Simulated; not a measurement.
# HgSnCu2S4, a composed functional: a self-consistent calculation at fixed positions

Program: an electronic-structure code (development build), plane waves with its own PAW datasets. The cell is strained, with displaced atoms. It was generated, and needn't be a real material.

## Input

Lengths are in Å, energies in eV and positions fractional. Keys for the starting density, mixing and convergence are left out.

```yaml
crystal:
  lattice:
    - [-0.006879, 5.65666, -0.024664]
    - [5.581759, -0.006879, 0.035957]
    - [2.752448, 2.848892, -5.444794]
  atoms:
    - { symbol: Hg, position: [0.951066, 0.000662, 0.05293] }
    - { symbol: Sn, position: [0.515151, 0.500813, 0.038562] }
    - { symbol: Cu, position: [0.3028, 0.665062, 0.526739] }
    - { symbol: Cu, position: [0.789875, 0.305581, 0.493539] }
    - { symbol: S, position: [0.676562, 0.584092, 0.243692] }
    - { symbol: S, position: [0.428241, 0.919978, 0.698085] }
    - { symbol: S, position: [0.122084, 0.053441, 0.251566] }
    - { symbol: S, position: [0.902704, 0.399137, 0.744837] }
kpoints:
  mp_grid: { grid: [2, 2, 2], shift: [0, 0, 0] }
magnetization:
  spin_polarized: false
scf:
  occupations: { method: fermi_dirac }
hamiltonian:
  pseudopotentials: { kind: paw }
  xc:
    exchange: pbe
    correlation: pbe
    exx: { coeff: 0.222, omega: 0.154 }
basis:
  ecutwfc: 420
```

## Result

The hybrid ran on the mesh above. Its free energy and density were then corrected to a 4×4×4 mesh, by adding the change that a PBE run showed between the two meshes.

- Free energy: -36701.9461 eV per cell, -4587.7433 eV per atom (its zero depends on the PAW datasets)
- Valence electrons: 96
- k-points at the start of the run: 8
- Spin: not polarised

Electrons near each atom are the smooth valence density's integral over a sphere (radii in Å: Hg 1.40, Sn 1.40, Cu 1.40, S 1.32). The spheres may overlap, only waves up to 11 Å⁻¹ are summed, and the values aren't ionic charges.

| Atom | Electrons |
|---|---|
| Hg 1 | 19.06 |
| Sn 2 | 12.32 |
| Cu 3 | 18.56 |
| Cu 4 | 18.72 |
| S 5 | 5.87 |
| S 6 | 5.23 |
| S 7 | 5.63 |
| S 8 | 5.52 |

Long-wave Fourier components of the smooth valence density, as its integral over the cell times exp(-iG·r), in electrons:

| h k l | d, Å | Re | Im |
|---|---|---|---|
| 0 0 1 | 5.450 | -8.86 | -6.17 |
| 1 0 1 | 5.039 | 12.0 | 0.74 |
| 1 0 0 | 5.003 | 4.36 | 7.91 |
| 0 1 0 | 4.994 | -8.19 | -1.03 |
| 0 1 1 | 4.942 | 16.2 | -3.26 |
| 1 -1 0 | 3.978 | -3.60 | 11.1 |
| 1 1 1 | 3.968 | -5.70 | 0.52 |
| 1 -1 1 | 3.237 | 42.0 | -25.1 |
| 1 1 0 | 3.212 | 46.7 | -13.2 |
| 1 1 2 | 3.203 | 46.6 | -7.41 |
| 1 -1 -1 | 3.190 | 49.3 | 10.9 |
| 1 0 2 | 3.069 | -2.99 | 3.32 |
| 0 1 -1 | 3.063 | 17.5 | 4.33 |
| 1 0 -1 | 3.045 | 0.70 | 7.97 |

This state isn't known to be the ground state.
